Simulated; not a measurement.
# Cu2Ga2Ca, HSE06: a self-consistent calculation at fixed positions

Program: an electronic-structure code (development build), plane waves with its own PAW datasets. The cell is a known structure type with other elements put in, at an estimated volume. It was generated, and needn't be a real material.

## Input

Lengths are in Å, energies in eV and positions fractional. Keys for the starting density, mixing and convergence are left out.

```yaml
crystal:
  lattice:
    - [2.052371, 3.55481, 0.0]
    - [-2.052371, 3.55481, 0.0]
    - [0.0, 0.0, 6.707621]
  atoms:
    - { symbol: Cu, position: [0.3333, 0.3334, 0.6297] }
    - { symbol: Cu, position: [0.6667, 0.6666, 0.3703] }
    - { symbol: Ga, position: [0.3333, 0.3334, 0.2387] }
    - { symbol: Ga, position: [0.6667, 0.6666, 0.7613] }
    - { symbol: Ca, position: [0.0, 0.0, 0.0] }
kpoints:
  mp_grid: { grid: [3, 3, 2], shift: [0, 0, 0] }
magnetization:
  spin_polarized: false
scf:
  occupations: { method: cold, width: 0.0114 }
hamiltonian:
  pseudopotentials: { kind: paw }
  xc: hse06
basis:
  ecutwfc: 420
```

## Result

The hybrid ran on the mesh above. Its free energy and density were then corrected to a 5×5×3 mesh, by adding the change that a PBE run showed between the two meshes.

- Free energy: -22632.4298 eV per cell, -4526.4860 eV per atom (its zero depends on the PAW datasets)
- Valence electrons: 74
- k-points at the start of the run: 8
- Spin: not polarised

Electrons near each atom are the smooth valence density's integral over a sphere (radii in Å: Cu 1.40, Ga 1.40, Ca 1.40). The spheres may overlap, only waves up to 11 Å⁻¹ are summed, and the values aren't ionic charges.

| Atom | Electrons |
|---|---|
| Cu 1 | 18.43 |
| Cu 2 | 18.43 |
| Ga 3 | 12.03 |
| Ga 4 | 12.03 |
| Ca 5 | 8.48 |

Long-wave Fourier components of the smooth valence density, as its integral over the cell times exp(-iG·r), in electrons:

| h k l | d, Å | Re | Im |
|---|---|---|---|
| 0 0 1 | 6.708 | -14.3 | 0.00 |
| 0 1 0 | 3.555 | -19.2 | 0.00 |
| 1 0 0 | 3.555 | -19.1 | 0.00 |
| 1 1 0 | 3.555 | -19.1 | 0.00 |
| 0 0 2 | 3.354 | -14.7 | 0.00 |
| 0 1 1 | 3.141 | 18.0 | 0.00 |
| 0 1 -1 | 3.141 | 12.5 | 0.00 |
| 1 0 1 | 3.141 | 18.0 | 0.00 |
| 1 0 -1 | 3.141 | 12.5 | 0.00 |
| 1 1 1 | 3.141 | 12.5 | 0.00 |
| 1 1 -1 | 3.141 | 18.0 | 0.00 |
| 0 1 2 | 2.439 | -11.2 | 0.00 |
| 0 1 -2 | 2.439 | 37.9 | 0.00 |
| 1 0 2 | 2.439 | -11.3 | 0.00 |

This state isn't known to be the ground state.
